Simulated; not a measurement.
# CrS, r2SCAN: a self-consistent calculation at fixed positions

Program: an electronic-structure code (development build), plane waves with its own PAW datasets. The cell is a known structure type with other elements put in, at an estimated volume. It was generated, and needn't be a real material.

## Input

Lengths are in Å, energies in eV and positions fractional. Keys for the starting density, mixing and convergence are left out.

```yaml
crystal:
  lattice:
    - [0.0, 2.79689559, 2.79689559]
    - [2.79689559, 0.0, 2.79689559]
    - [2.79689559, 2.79689559, 0.0]
  atoms:
    - { symbol: Cr, position: [0.0, 0.0, 0.0], spin: 4.0 }
    - { symbol: S, position: [0.25, 0.25, 0.25] }
kpoints:
  mp_grid: { grid: [6, 6, 6], shift: [0.0, 0.0, 0.0] }
magnetization:
  spin_polarized: true
scf:
  occupations: { method: fermi_dirac }
hamiltonian:
  pseudopotentials: { kind: paw }
  xc: r2scan
basis:
  ecutwfc: 500
```

## Result

- Free energy: -4289.9279 eV per cell, -2144.9639 eV per atom (its zero depends on the PAW datasets)
- Energy extrapolated to zero smearing: -4289.9056 eV per cell
- Valence electrons: 20
- k-points at the start of the run: 16
- Spin: collinear
- Total spin moment of the cell: about 4.0 μB

Electrons near each atom are the smooth valence density's integral over a sphere (radii in Å: Cr 1.40, S 1.32). The spheres may overlap, only waves up to 11 Å⁻¹ are summed, and the values aren't ionic charges. The spin moments are the program's own, from other spheres that don't overlap.

| Atom | Electrons | Spin moment, μB |
|---|---|---|
| Cr 1 | 13.09 | 3.47 |
| S 2 | 5.47 | -0.12 |

Long-wave Fourier components of the smooth valence density, as the integral over the cell of the density times exp(-iG·r), in electrons:

| h k l | d, Å | Re | Im |
|---|---|---|---|
| 0 0 1 | 3.230 | 9.78 | -3.00 |
| 0 1 0 | 3.230 | 9.78 | -3.00 |
| 1 0 0 | 3.230 | 9.78 | -3.00 |
| 1 1 1 | 3.230 | 9.78 | 3.00 |
| 0 1 1 | 2.797 | 6.66 | 0.00 |
| 1 0 1 | 2.797 | 6.66 | 0.00 |
| 1 1 0 | 2.797 | 6.66 | 0.00 |
| 0 1 -1 | 1.978 | 7.38 | 0.00 |
| 1 0 -1 | 1.978 | 7.38 | 0.00 |
| 1 1 2 | 1.978 | 7.38 | 0.00 |
| 1 2 1 | 1.978 | 7.38 | 0.00 |
| 1 -1 0 | 1.978 | 7.38 | 0.00 |
| 2 1 1 | 1.978 | 7.38 | 0.00 |
| 0 1 2 | 1.687 | 5.44 | 0.17 |

This state isn't known to be the ground state.
